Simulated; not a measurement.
# Se4Nb2In2, PBEsol: a self-consistent calculation at fixed positions

Program: an electronic-structure code (development build), plane waves with its own PAW datasets. The cell is a known structure type with other elements put in, at an estimated volume. It was generated, and needn't be a real material.

## Input

Lengths are in Å, energies in eV and positions fractional. Keys for the starting density, mixing and convergence are left out.

```yaml
crystal:
  lattice:
    - [3.436571, 0.0, 0.0]
    - [-1.718286, 2.97616, 0.0]
    - [0.0, 0.0, 17.958256]
  atoms:
    - { symbol: Se, position: [0.0, 0.0, 0.16] }
    - { symbol: Se, position: [0.0, 0.0, 0.66] }
    - { symbol: Se, position: [0.0, 0.0, 0.34] }
    - { symbol: Se, position: [0.0, 0.0, 0.84] }
    - { symbol: Nb, position: [0.3333, 0.6667, 0.25] }
    - { symbol: Nb, position: [0.6666, 0.3333, 0.75] }
    - { symbol: In, position: [0.0, 0.0, 0.0] }
    - { symbol: In, position: [0.0, 0.0, 0.5] }
kpoints:
  mp_grid: { grid: [6, 6, 1], shift: [0.0, 0.0, 0.5] }
magnetization:
  spin_polarized: false
scf:
  occupations: { method: fermi_dirac }
  lower_state_search: "off"
hamiltonian:
  pseudopotentials: { kind: paw }
  xc: pbesol
basis:
  ecutwfc: 420
```

## Result

- Free energy: -41744.2672 eV per cell, -5218.0334 eV per atom (its zero depends on the PAW datasets)
- Energy extrapolated to zero smearing: -41744.2070 eV per cell
- Valence electrons: 116
- k-points at the start of the run: 13
- Spin: not polarised

Electrons near each atom are the smooth valence density's integral over a sphere (radii in Å: Se 1.40, Nb 1.40, In 1.40). The spheres may overlap, only waves up to 11 Å⁻¹ are summed, and the values aren't ionic charges.

| Atom | Electrons |
|---|---|
| Se 1 | 15.21 |
| Se 2 | 15.21 |
| Se 3 | 15.21 |
| Se 4 | 15.21 |
| Nb 5 | 11.58 |
| Nb 6 | 11.58 |
| In 7 | 11.29 |
| In 8 | 11.29 |

Long-wave Fourier components of the smooth valence density, as its integral over the cell times exp(-iG·r), in electrons:

| h k l | d, Å | Re | Im |
|---|---|---|---|
| 0 0 2 | 8.979 | -25.7 | 0.00 |
| 0 0 4 | 4.490 | 4.79 | 0.00 |
| 0 0 6 | 2.993 | 43.7 | 0.00 |
| 0 1 0 | 2.976 | 51.5 | 0.00 |
| 1 0 0 | 2.976 | 51.5 | 0.00 |
| 1 -1 0 | 2.976 | 51.5 | 0.00 |
| 0 1 1 | 2.936 | 11.4 | 0.00 |
| 0 1 -1 | 2.936 | -11.4 | 0.00 |
| 1 0 1 | 2.936 | -11.4 | 0.00 |
| 1 0 -1 | 2.936 | 11.4 | 0.00 |
| 1 -1 1 | 2.936 | 11.4 | 0.00 |
| 1 -1 -1 | 2.936 | -11.4 | 0.00 |
| 0 1 2 | 2.825 | 2.74 | 0.00 |
| 0 1 -2 | 2.825 | 2.74 | 0.00 |

This state isn't known to be the ground state.
